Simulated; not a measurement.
# F5NaTl2Rh, PBE: a self-consistent calculation at fixed positions

Program: an electronic-structure code (development build), plane waves with its own PAW datasets. The cell is a crystal's, with a point defect. It was generated, and needn't be a real material.

## Input

Lengths are in Å, energies in eV and positions fractional. Keys for the starting density, mixing and convergence are left out.

```yaml
crystal:
  lattice:
    - [-0.01414, 4.146901, 4.292341]
    - [4.045551, -0.026822, 4.305023]
    - [4.074496, 4.188528, -0.055768]
  atoms:
    - { symbol: F, position: [0.774218, 0.208042, 0.226836] }
    - { symbol: F, position: [0.224927, 0.774788, 0.234593] }
    - { symbol: F, position: [0.244646, 0.75821, 0.787185] }
    - { symbol: F, position: [0.246892, 0.215171, 0.778139] }
    - { symbol: F, position: [0.746568, 0.774029, 0.243916] }
    - { symbol: Na, position: [0.495355, 0.489535, 0.521676] }
    - { symbol: Tl, position: [0.234807, 0.26351, 0.25073] }
    - { symbol: Tl, position: [0.757197, 0.744572, 0.759074] }
    - { symbol: Rh, position: [0.987054, 0.989245, 0.025708] }
kpoints:
  mp_grid: { grid: [4, 4, 4], shift: [0.0, 0.0, 0.0] }
magnetization:
  spin_polarized: false
scf:
  occupations: { method: fermi_dirac }
  lower_state_search: "off"
hamiltonian:
  pseudopotentials: { kind: paw }
  xc: pbe
basis:
  ecutwfc: 420
```

## Result

- Free energy: -34819.0487 eV per cell, -3868.7832 eV per atom (its zero depends on the PAW datasets)
- Energy extrapolated to zero smearing: -34819.0011 eV per cell
- Valence electrons: 87
- k-points at the start of the run: 36
- Spin: not polarised

Electrons near each atom are the smooth valence density's integral over a sphere (radii in Å: F 0.96, Na 1.40, Tl 1.40, Rh 1.40). The spheres may overlap, only waves up to 11 Å⁻¹ are summed, and the values aren't ionic charges.

| Atom | Electrons |
|---|---|
| F 1 | 6.89 |
| F 2 | 6.75 |
| F 3 | 6.75 |
| F 4 | 6.67 |
| F 5 | 6.70 |
| Na 6 | 8.39 |
| Tl 7 | 11.12 |
| Tl 8 | 11.12 |
| Rh 9 | 17.36 |

Long-wave Fourier components of the smooth valence density, as its integral over the cell times exp(-iG·r), in electrons:

| h k l | d, Å | Re | Im |
|---|---|---|---|
| 0 0 1 | 4.883 | 11.0 | -7.71 |
| 0 1 0 | 4.838 | 10.3 | 7.13 |
| 1 0 0 | 4.821 | 9.65 | -5.55 |
| 1 1 1 | 4.800 | 10.2 | -6.17 |
| 1 1 0 | 4.326 | 8.50 | 2.60 |
| 1 0 1 | 4.181 | 21.0 | -5.07 |
| 0 1 1 | 4.067 | 9.25 | -2.22 |
| 0 1 -1 | 3.031 | 25.9 | 5.71 |
| 2 1 1 | 2.982 | 25.4 | -1.41 |
| 1 0 -1 | 2.978 | 14.6 | 3.91 |
| 1 2 1 | 2.948 | 15.6 | -1.60 |
| 1 1 2 | 2.920 | 25.7 | -5.26 |
| 1 -1 0 | 2.910 | 25.3 | 0.56 |
| 1 1 -1 | 2.605 | 1.54 | 6.20 |

This state isn't known to be the ground state.
